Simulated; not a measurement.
# F6I2, a composed functional: a self-consistent calculation at fixed positions

Program: an electronic-structure code (development build), plane waves with its own PAW datasets. The cell is a known structure type with other elements put in, at an estimated volume. It was generated, and needn't be a real material.

## Input

Lengths are in Å, energies in eV and positions fractional. Keys for the starting density, mixing and convergence are left out.

```yaml
crystal:
  lattice:
    - [2.82122, 3.877519, 0.0]
    - [2.82122, -3.877519, 0.0]
    - [0.0, 0.0, -7.032083]
  atoms:
    - { symbol: F, position: [0.1177, 0.8823, 0.032] }
    - { symbol: F, position: [0.8823, 0.1177, 0.532] }
    - { symbol: F, position: [0.5642, 0.4358, 0.7832] }
    - { symbol: F, position: [0.4358, 0.5642, 0.2832] }
    - { symbol: F, position: [0.2412, 0.7588, 0.6948] }
    - { symbol: F, position: [0.7588, 0.2412, 0.1948] }
    - { symbol: I, position: [0.3415, 0.6585, 0.928] }
    - { symbol: I, position: [0.6585, 0.3415, 0.428] }
kpoints:
  mp_grid: { grid: [4, 4, 3], shift: [0.0, 0.0, 0.5] }
magnetization:
  spin_polarized: false
scf:
  occupations: { method: fermi_dirac, width: 0.0215 }
  lower_state_search: "off"
hamiltonian:
  pseudopotentials: { kind: paw }
  xc: { exchange: b88, correlation: lda }
basis:
  ecutwfc: 420
```

## Result

- Free energy: -20099.0260 eV per cell, -2512.3783 eV per atom (its zero depends on the PAW datasets)
- Energy extrapolated to zero smearing: -20099.0260 eV per cell
- Valence electrons: 76
- k-points at the start of the run: 14
- Spin: not polarised

Electrons near each atom are the smooth valence density's integral over a sphere (radii in Å: F 0.96, I 1.40). The spheres may overlap, only waves up to 11 Å⁻¹ are summed, and the values aren't ionic charges.

| Atom | Electrons |
|---|---|
| F 1 | 6.76 |
| F 2 | 6.76 |
| F 3 | 6.73 |
| F 4 | 6.73 |
| F 5 | 6.78 |
| F 6 | 6.78 |
| I 7 | 15.56 |
| I 8 | 15.56 |

Long-wave Fourier components of the smooth valence density, as the integral over the cell of the density times exp(-iG·r), in electrons:

| h k l | d, Å | Re | Im |
|---|---|---|---|
| 0 1 0 | 4.563 | -15.5 | 0.00 |
| 1 0 0 | 4.563 | -15.5 | 0.00 |
| 1 -1 0 | 3.877 | -12.1 | 0.00 |
| 0 1 1 | 3.828 | -13.5 | 20.6 |
| 0 1 -1 | 3.828 | 13.5 | 20.6 |
| 1 0 1 | 3.828 | 13.5 | -20.6 |
| 1 0 -1 | 3.828 | -13.5 | -20.6 |
| 0 0 2 | 3.516 | 5.13 | 10.4 |
| 1 -1 1 | 3.396 | -1.63 | 5.58 |
| 1 -1 -1 | 3.396 | 1.63 | 5.58 |
| 1 1 0 | 2.821 | 49.8 | 0.00 |
| 0 1 2 | 2.785 | 9.17 | -15.3 |
| 0 1 -2 | 2.785 | 9.17 | 15.3 |
| 1 0 2 | 2.785 | 9.17 | -15.3 |

This state isn't known to be the ground state.
